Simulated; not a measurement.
# Cs2Au2Br6, PBE0: a self-consistent calculation at fixed positions

Program: an electronic-structure code (development build), plane waves with its own PAW datasets. The cell is a known structure type with other elements put in, then strained and with its atoms displaced. It was generated, and needn't be a real material.

## Input

Lengths are in Å, energies in eV and positions fractional. Keys for the starting density, mixing and convergence are left out.

```yaml
crystal:
  lattice:
    - [-0.008835, 5.489782, 5.457598]
    - [5.506086, -0.012793, 5.461557]
    - [5.48795, 5.475605, 0.005342]
  atoms:
    - { symbol: Cs, position: [0.308593, 0.188687, 0.257625] }
    - { symbol: Cs, position: [0.763991, 0.702033, 0.773471] }
    - { symbol: Au, position: [0.445245, 0.518353, 0.521261] }
    - { symbol: Au, position: [0.030146, 0.968761, 0.022097] }
    - { symbol: Br, position: [0.740724, 0.255247, 0.26521] }
    - { symbol: Br, position: [0.214011, 0.748491, 0.302624] }
    - { symbol: Br, position: [0.26056, 0.734249, 0.776598] }
    - { symbol: Br, position: [0.719313, 0.234839, 0.781986] }
    - { symbol: Br, position: [0.269731, 0.204785, 0.789428] }
    - { symbol: Br, position: [0.744457, 0.775855, 0.296982] }
kpoints:
  mp_grid: { grid: [2, 2, 2], shift: [0, 0, 0] }
magnetization:
  spin_polarized: false
scf:
  occupations: { method: fermi_dirac, width: 0.0427 }
hamiltonian:
  pseudopotentials: { kind: paw }
  xc: pbe0
basis:
  ecutwfc: 420
```

## Result

The hybrid ran on the mesh above. Its free energy and density were then corrected to a 3×3×3 mesh, by adding the change that a PBE run showed between the two meshes.

- Free energy: -54365.4807 eV per cell, -5436.5481 eV per atom (its zero depends on the PAW datasets)
- Valence electrons: 98
- k-points at the start of the run: 8
- Spin: not polarised

Electrons near each atom are the smooth valence density's integral over a sphere (radii in Å: Cs 1.40, Au 1.40, Br 1.40). The spheres may overlap, only waves up to 11 Å⁻¹ are summed, and the values aren't ionic charges.

| Atom | Electrons |
|---|---|
| Cs 1 | 6.70 |
| Cs 2 | 6.69 |
| Au 3 | 17.69 |
| Au 4 | 17.69 |
| Br 5 | 6.02 |
| Br 6 | 6.17 |
| Br 7 | 6.10 |
| Br 8 | 6.02 |
| Br 9 | 6.08 |
| Br 10 | 6.06 |

Long-wave Fourier components of the smooth valence density, as its integral over the cell times exp(-iG·r), in electrons:

| h k l | d, Å | Re | Im |
|---|---|---|---|
| 0 1 0 | 6.344 | 2.61 | 5.41 |
| 1 0 0 | 6.338 | -2.63 | -8.13 |
| 1 1 1 | 6.324 | 1.76 | -4.22 |
| 0 0 1 | 6.316 | 0.07 | 0.08 |
| 0 1 1 | 5.501 | 29.7 | -9.47 |
| 1 0 1 | 5.489 | 29.5 | -2.07 |
| 1 1 0 | 5.457 | 30.1 | 5.28 |
| 1 -1 0 | 3.895 | 24.3 | -5.69 |
| 1 2 1 | 3.877 | 28.6 | 6.26 |
| 1 1 2 | 3.876 | 27.3 | -4.91 |
| 1 0 -1 | 3.871 | 26.0 | 5.38 |
| 2 1 1 | 3.870 | 26.6 | -0.41 |
| 0 1 -1 | 3.869 | 27.7 | 4.72 |
| 0 2 1 | 3.320 | 4.23 | 6.52 |

This state isn't known to be the ground state.
